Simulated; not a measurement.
# F4Te, r2SCAN: a self-consistent calculation at fixed positions

Program: an electronic-structure code (development build), plane waves with its own PAW datasets. The cell is a known structure type with other elements put in, then strained and with its atoms displaced. It was generated, and needn't be a real material.

## Input

Lengths are in Å, energies in eV and positions fractional. Keys for the starting density, mixing and convergence are left out.

```yaml
crystal:
  lattice:
    - [-0.008896, 3.553392, -0.003602]
    - [3.532656, -0.008896, -0.014463]
    - [1.784769, 1.777948, -5.654125]
  atoms:
    - { symbol: F, position: [0.24719, 0.739, 0.493361] }
    - { symbol: F, position: [0.722957, 0.229076, 0.519137] }
    - { symbol: F, position: [0.295432, 0.356568, 0.30448] }
    - { symbol: F, position: [0.680234, 0.652653, 0.665442] }
    - { symbol: Te, position: [0.96621, 0.979184, 0.008014] }
kpoints:
  mp_grid: { grid: [5, 5, 3], shift: [0.5, 0.5, 0.5] }
magnetization:
  spin_polarized: false
scf:
  occupations: { method: fermi_dirac }
  lower_state_search: "off"
hamiltonian:
  pseudopotentials: { kind: paw }
  xc: r2scan
basis:
  ecutwfc: 500
```

## Result

- Free energy: -10219.2327 eV per cell, -2043.8465 eV per atom (its zero depends on the PAW datasets)
- Energy extrapolated to zero smearing: -10219.1016 eV per cell
- Valence electrons: 44
- k-points at the start of the run: 38
- Spin: not polarised

Electrons near each atom are the smooth valence density's integral over a sphere (radii in Å: F 0.96, Te 1.40). The spheres may overlap, only waves up to 11 Å⁻¹ are summed, and the values aren't ionic charges.

| Atom | Electrons |
|---|---|
| F 1 | 6.46 |
| F 2 | 6.45 |
| F 3 | 6.48 |
| F 4 | 6.45 |
| Te 5 | 13.47 |

Long-wave Fourier components of the smooth valence density, as its integral over the cell times exp(-iG·r), in electrons:

| h k l | d, Å | Re | Im |
|---|---|---|---|
| 0 0 1 | 5.645 | -5.40 | -0.70 |
| 1 0 1 | 3.391 | 2.02 | 0.35 |
| 1 0 0 | 3.387 | 4.87 | 1.62 |
| 0 1 1 | 3.379 | 5.10 | 0.54 |
| 0 1 0 | 3.364 | 3.44 | 1.47 |
| 0 0 2 | 2.822 | 12.5 | -2.93 |
| 1 0 2 | 2.586 | 17.8 | 3.32 |
| 0 1 2 | 2.586 | 16.5 | 1.79 |
| 1 0 -1 | 2.581 | 19.1 | 2.16 |
| 0 1 -1 | 2.565 | 16.3 | 0.14 |
| 1 -1 0 | 2.511 | 7.25 | 1.67 |
| 1 1 1 | 2.499 | 7.25 | 2.08 |
| 1 -1 -1 | 2.298 | 10.0 | 1.17 |
| 1 1 2 | 2.291 | 13.1 | 2.07 |

This state isn't known to be the ground state.
